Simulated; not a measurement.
# SrF5SeCr, a composed functional: a self-consistent calculation at fixed positions

Program: an electronic-structure code (development build), plane waves with its own PAW datasets. The cell is a crystal's, with a point defect. It was generated, and needn't be a real material.

## Input

Lengths are in Å, energies in eV and positions fractional. Keys for the starting density, mixing and convergence are left out.

```yaml
crystal:
  lattice:
    - [3.865574, 2.391627, 2.589203]
    - [-3.686293, 2.257532, 2.430935]
    - [-0.026489, -4.292168, 2.189825]
  atoms:
    - { symbol: Sr, position: [0.472378, 0.496629, 0.486465] }
    - { symbol: F, position: [0.261125, 0.893514, 0.257201] }
    - { symbol: F, position: [0.278248, 0.241168, 0.917519] }
    - { symbol: F, position: [0.927161, 0.264999, 0.281086] }
    - { symbol: F, position: [0.721392, 0.102277, 0.74685] }
    - { symbol: F, position: [0.099582, 0.744353, 0.698652] }
    - { symbol: Se, position: [0.744468, 0.694616, 0.088068] }
    - { symbol: Cr, position: [0.044562, 0.033417, 0.997898] }
kpoints:
  mp_grid: { grid: [2, 2, 2], shift: [0, 0, 0] }
magnetization:
  spin_polarized: false
scf:
  occupations: { method: fermi_dirac, width: 0.012 }
hamiltonian:
  pseudopotentials: { kind: paw }
  xc:
    exchange: pbe
    correlation: pbe
    exx: { coeff: 0.242, omega: 0.242 }
basis:
  ecutwfc: 420
```

## Result

The hybrid ran on the mesh above. Its free energy and density were then corrected to a 4×4×4 mesh, by adding the change that a PBE run showed between the two meshes.

- Free energy: -16436.7182 eV per cell, -2054.5898 eV per atom (its zero depends on the PAW datasets)
- Valence electrons: 75
- k-points at the start of the run: 8
- Spin: not polarised

Electrons near each atom are the smooth valence density's integral over a sphere (radii in Å: Sr 1.40, F 0.96, Se 1.40, Cr 1.40). The spheres may overlap, only waves up to 11 Å⁻¹ are summed, and the values aren't ionic charges.

| Atom | Electrons |
|---|---|
| Sr 1 | 7.96 |
| F 2 | 6.77 |
| F 3 | 6.81 |
| F 4 | 6.72 |
| F 5 | 6.70 |
| F 6 | 6.73 |
| Se 7 | 14.99 |
| Cr 8 | 15.11 |

Long-wave Fourier components of the smooth valence density, as its integral over the cell times exp(-iG·r), in electrons:

| h k l | d, Å | Re | Im |
|---|---|---|---|
| 1 0 0 | 5.092 | 12.1 | 2.03 |
| 0 1 0 | 4.834 | 9.41 | 4.17 |
| 0 0 1 | 4.637 | 17.7 | -4.37 |
| 1 0 -1 | 3.851 | 8.51 | 5.34 |
| 1 -1 0 | 3.772 | 18.3 | -5.05 |
| 0 1 -1 | 3.744 | 7.62 | -1.62 |
| 1 1 0 | 3.289 | 8.37 | -7.28 |
| 1 0 1 | 3.120 | 13.0 | 2.67 |
| 1 1 -1 | 3.111 | 10.1 | -11.4 |
| 0 1 1 | 3.053 | 14.8 | 4.44 |
| 1 -1 1 | 2.930 | 19.5 | -8.48 |
| 1 -1 -1 | 2.922 | 19.8 | -0.79 |
| 2 0 0 | 2.546 | -8.91 | -3.89 |
| 2 0 -1 | 2.458 | -18.7 | -5.14 |

This state isn't known to be the ground state.
